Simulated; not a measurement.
# Ru11Zr, PBE: a self-consistent calculation at fixed positions

Program: an electronic-structure code (development build), plane waves with its own PAW datasets. The cell is a crystal's, with a point defect. It was generated, and needn't be a real material.

## Input

Lengths are in Å, energies in eV and positions fractional. Keys for the starting density, mixing and convergence are left out.

```yaml
crystal:
  lattice:
    - [0.000957, -0.018227, 4.817319]
    - [4.314617, -4.337057, 2.425937]
    - [4.278719, 4.302116, -2.424213]
  atoms:
    - { symbol: Ru, position: [0.011349, 0.364211, 0.343335] }
    - { symbol: Ru, position: [0.3095, 0.665803, 0.366065] }
    - { symbol: Ru, position: [0.979329, 0.64972, 0.652152] }
    - { symbol: Ru, position: [0.566784, 0.353298, 0.589137] }
    - { symbol: Ru, position: [0.542024, 0.971578, 0.530773] }
    - { symbol: Ru, position: [0.971559, 0.005739, 0.510681] }
    - { symbol: Ru, position: [0.000875, 0.47059, 0.017514] }
    - { symbol: Ru, position: [0.494929, 0.770853, 0.772058] }
    - { symbol: Ru, position: [0.264392, 0.248112, 0.747475] }
    - { symbol: Ru, position: [0.490643, 0.211598, 0.223679] }
    - { symbol: Ru, position: [0.781566, 0.759618, 0.226457] }
    - { symbol: Zr, position: [0.950188, 0.032523, 0.991933] }
kpoints:
  mp_grid: { grid: [4, 3, 3], shift: [0.0, 0.0, 0.0] }
magnetization:
  spin_polarized: false
scf:
  occupations: { method: fermi_dirac }
  lower_state_search: "off"
hamiltonian:
  pseudopotentials: { kind: paw }
  xc: pbe
basis:
  ecutwfc: 420
```

## Result

- Free energy: -68841.5502 eV per cell, -5736.7959 eV per atom (its zero depends on the PAW datasets)
- Energy extrapolated to zero smearing: -68841.3292 eV per cell
- Valence electrons: 188
- k-points at the start of the run: 19
- Spin: not polarised

Electrons near each atom are the smooth valence density's integral over a sphere (radii in Å: Ru 1.40, Zr 1.40). The spheres may overlap, only waves up to 11 Å⁻¹ are summed, and the values aren't ionic charges.

| Atom | Electrons |
|---|---|
| Ru 1 | 15.67 |
| Ru 2 | 15.78 |
| Ru 3 | 15.57 |
| Ru 4 | 15.77 |
| Ru 5 | 16.23 |
| Ru 6 | 16.11 |
| Ru 7 | 15.72 |
| Ru 8 | 15.55 |
| Ru 9 | 15.60 |
| Ru 10 | 15.67 |
| Ru 11 | 15.83 |
| Zr 12 | 9.93 |

Long-wave Fourier components of the smooth valence density, as its integral over the cell times exp(-iG·r), in electrons:

| h k l | d, Å | Re | Im |
|---|---|---|---|
| 0 1 0 | 6.111 | -3.19 | -0.64 |
| 0 0 1 | 6.061 | -34.8 | -0.42 |
| 0 1 -1 | 4.310 | -5.62 | -7.82 |
| 0 1 1 | 4.297 | -11.0 | 1.22 |
| 1 1 -1 | 4.219 | -22.7 | -9.03 |
| 1 1 0 | 4.203 | -27.1 | 13.1 |
| 1 0 -1 | 4.201 | 5.03 | 10.7 |
| 1 0 0 | 4.192 | 5.61 | 0.81 |
| 0 2 0 | 3.055 | -15.8 | 4.05 |
| 0 0 2 | 3.031 | -7.37 | -9.46 |
| 1 2 -1 | 3.025 | 7.97 | -0.88 |
| 1 2 0 | 3.017 | 20.2 | 4.35 |
| 1 1 -2 | 3.013 | 4.95 | -9.91 |
| 1 -1 -1 | 3.006 | -0.33 | -5.52 |

This state isn't known to be the ground state.
